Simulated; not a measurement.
# ZrS2, r2SCAN: a self-consistent calculation at fixed positions

Program: an electronic-structure code (development build), plane waves with its own PAW datasets. The system is an isolated atom, molecule or cluster in a periodic box.

## Input

Lengths are in Å, energies in eV and positions fractional. Keys for the starting density, mixing and convergence are left out.

```yaml
crystal:
  lattice:
    - [14.054571, 0.0, 0.0]
    - [0.0, 14.054571, 0.0]
    - [0.0, 0.0, 14.054571]
  atoms:
    - { symbol: Zr, position: [0.5, 0.5, 0.5] }
    - { symbol: S, position: [0.647914296, 0.5, 0.602612662] }
    - { symbol: S, position: [0.352085704, 0.5, 0.602612662] }
kpoints:
  mp_grid: { grid: [1, 1, 1], shift: [0.0, 0.0, 0.0] }
magnetization:
  spin_polarized: false
scf:
  occupations: { method: gaussian, width: 0.1103 }
  lower_state_search: "off"
hamiltonian:
  pseudopotentials: { kind: paw }
  xc: r2scan
basis:
  ecutwfc: 500
```

## Result

- Free energy: -6004.4021 eV per cell, -2001.4674 eV per atom (its zero depends on the PAW datasets)
- Energy extrapolated to zero smearing: -6004.4021 eV per cell
- Valence electrons: 24
- k-points at the start of the run: 1
- Spin: not polarised

Electrons near each atom are the smooth valence density's integral over a sphere (radii in Å: Zr 1.40, S 1.32). The spheres may overlap, only waves up to 11 Å⁻¹ are summed, and the values aren't ionic charges.

| Atom | Electrons |
|---|---|
| Zr 1 | 9.78 |
| S 2 | 5.08 |
| S 3 | 5.08 |

Long-wave Fourier components of the smooth valence density, as its integral over the cell times exp(-iG·r), in electrons:

| h k l | d, Å | Re | Im |
|---|---|---|---|
| 0 0 1 | 14.055 | -20.6 | 7.57 |
| 0 1 0 | 14.055 | -23.1 | 0.00 |
| 1 0 0 | 14.055 | -18.1 | 0.00 |
| 0 1 1 | 9.938 | 19.9 | -7.23 |
| 0 1 -1 | 9.938 | 19.9 | 7.23 |
| 1 0 1 | 9.938 | 16.0 | -4.48 |
| 1 0 -1 | 9.938 | 16.0 | 4.48 |
| 1 1 0 | 9.938 | 17.5 | 0.00 |
| 1 -1 0 | 9.938 | 17.5 | 0.00 |
| 1 1 1 | 8.114 | -15.5 | 4.27 |
| 1 1 -1 | 8.114 | -15.5 | -4.27 |
| 1 -1 1 | 8.114 | -15.5 | 4.27 |
| 1 -1 -1 | 8.114 | -15.5 | -4.27 |
| 0 0 2 | 7.027 | 12.9 | -10.7 |

This state isn't known to be the ground state.
